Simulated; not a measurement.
# Ge4La4, PBE: a self-consistent calculation at fixed positions

Program: an electronic-structure code (development build), plane waves with its own PAW datasets. The cell is disordered. It was generated, and needn't be a real material.

## Input

Lengths are in Å, energies in eV and positions fractional. Keys for the starting density, mixing and convergence are left out.

```yaml
crystal:
  lattice:
    - [6.797126, 0.293846, 0.78195]
    - [1.072008, 5.552817, -0.058698]
    - [-2.187853, -0.547154, 5.839105]
  atoms:
    - { symbol: Ge, position: [0.94796, 0.139886, 0.888448] }
    - { symbol: Ge, position: [0.270937, 0.830913, 0.516961] }
    - { symbol: Ge, position: [0.579513, 0.553387, 0.468148] }
    - { symbol: Ge, position: [0.594948, 0.991339, 0.567763] }
    - { symbol: La, position: [0.836057, 0.672681, 0.917171] }
    - { symbol: La, position: [0.282158, 0.389726, 0.730206] }
    - { symbol: La, position: [0.380841, 0.936211, 0.091245] }
    - { symbol: La, position: [0.882506, 0.142534, 0.346368] }
kpoints:
  mp_grid: { grid: [3, 4, 3], shift: [0.5, 0.5, 0.5] }
magnetization:
  spin_polarized: false
scf:
  occupations: { method: fermi_dirac }
  lower_state_search: "off"
hamiltonian:
  pseudopotentials: { kind: paw }
  xc: pbe
basis:
  ecutwfc: 420
```

## Result

- Free energy: -42181.8661 eV per cell, -5272.7333 eV per atom (its zero depends on the PAW datasets)
- Energy extrapolated to zero smearing: -42181.7426 eV per cell
- Valence electrons: 100
- k-points at the start of the run: 18
- Spin: not polarised

Electrons near each atom are the smooth valence density's integral over a sphere (radii in Å: Ge 1.40, La 1.40). The spheres may overlap, only waves up to 11 Å⁻¹ are summed, and the values aren't ionic charges.

| Atom | Electrons |
|---|---|
| Ge 1 | 12.97 |
| Ge 2 | 13.12 |
| Ge 3 | 13.08 |
| Ge 4 | 13.12 |
| La 5 | 8.33 |
| La 6 | 8.29 |
| La 7 | 8.29 |
| La 8 | 8.30 |

Long-wave Fourier components of the smooth valence density, as its integral over the cell times exp(-iG·r), in electrons:

| h k l | d, Å | Re | Im |
|---|---|---|---|
| 1 0 0 | 6.509 | -8.54 | 3.69 |
| 0 0 1 | 6.032 | -18.3 | 13.2 |
| 0 1 0 | 5.471 | 17.0 | 4.82 |
| 1 0 -1 | 4.994 | 23.3 | -1.73 |
| 1 1 0 | 4.668 | 11.3 | -16.9 |
| 0 1 -1 | 4.299 | -2.67 | -9.95 |
| 1 1 -1 | 4.241 | -1.97 | 8.63 |
| 1 0 1 | 4.014 | 26.0 | 6.30 |
| 0 1 1 | 3.843 | 4.43 | -10.7 |
| 1 -1 0 | 3.831 | -2.50 | 13.4 |
| 1 1 1 | 3.312 | -14.8 | -4.74 |
| 1 -1 -1 | 3.307 | 14.5 | -4.00 |
| 2 0 0 | 3.255 | 1.88 | 5.46 |
| 1 -1 1 | 3.165 | 1.34 | 2.76 |

This state isn't known to be the ground state.
